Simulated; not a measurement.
# RhPt2O2, r2SCAN0: a self-consistent calculation at fixed positions

Program: an electronic-structure code (development build), plane waves with its own PAW datasets. The cell is a known structure type with other elements put in, at an estimated volume. It was generated, and needn't be a real material.

## Input

Lengths are in Å, energies in eV and positions fractional. Keys for the starting density, mixing and convergence are left out.

```yaml
crystal:
  lattice:
    - [2.82997673, 0.0, 0.0]
    - [-1.41498887, 2.45083362, 0.0]
    - [-1.41498887, 0.81694454, 7.76523414]
  atoms:
    - { symbol: Rh, position: [0.0, 0.0, 0.0], spin: 1.0 }
    - { symbol: Pt, position: [0.21395, 0.78605, 0.64185] }
    - { symbol: Pt, position: [0.78605, 0.21395, 0.35815] }
    - { symbol: O, position: [0.37589, 0.62411, 0.12767] }
    - { symbol: O, position: [0.62411, 0.37589, 0.87233] }
kpoints:
  mp_grid: { grid: [7, 7, 3], shift: [0, 0, 0] }
magnetization:
  spin_polarized: true
scf:
  occupations: { method: fermi_dirac, width: 0.0158 }
hamiltonian:
  pseudopotentials: { kind: paw }
  xc: r2scan0
basis:
  ecutwfc: 500
```

## Result

- Free energy: -32610.2854 eV per cell, -6522.0571 eV per atom (its zero depends on the PAW datasets)
- Energy extrapolated to zero smearing: -32610.2853 eV per cell
- Valence electrons: 65
- k-points at the start of the run: 44
- Spin: collinear
- Total spin moment of the cell: about 1.8 μB

Electrons near each atom are the smooth valence density's integral over a sphere (radii in Å: Rh 1.40, Pt 1.40, O 0.95). The spheres may overlap, only waves up to 11 Å⁻¹ are summed, and the values aren't ionic charges. The spin moments are the program's own, from other spheres that don't overlap.

| Atom | Electrons | Spin moment, μB |
|---|---|---|
| Rh 1 | 17.86 | 0.03 |
| Pt 2 | 16.98 | 0.72 |
| Pt 3 | 16.96 | 0.79 |
| O 4 | 5.95 | 0.11 |
| O 5 | 5.96 | 0.07 |

Long-wave Fourier components of the smooth valence density, as its integral over the cell times exp(-iG·r), in electrons:

| h k l | d, Å | Re | Im |
|---|---|---|---|
| 0 0 1 | 7.765 | 2.77 | 0.01 |
| 0 0 2 | 3.883 | 6.94 | -0.02 |
| 0 0 3 | 2.588 | 20.0 | 0.01 |
| 1 0 0 | 2.437 | 7.28 | 0.01 |
| 1 -1 -1 | 2.437 | 7.28 | -0.01 |
| 0 1 0 | 2.437 | 7.28 | 0.00 |
| 1 0 -1 | 2.398 | -6.55 | 0.01 |
| 1 -1 0 | 2.398 | -6.54 | -0.01 |
| 0 1 1 | 2.398 | -6.52 | -0.01 |
| 1 0 1 | 2.259 | 10.5 | 0.00 |
| 1 -1 -2 | 2.259 | 10.5 | 0.00 |
| 0 1 -1 | 2.259 | 10.5 | 0.01 |
| 1 0 -2 | 2.169 | 25.8 | -0.02 |
| 1 -1 1 | 2.169 | 25.8 | 0.01 |

This state isn't known to be the ground state.
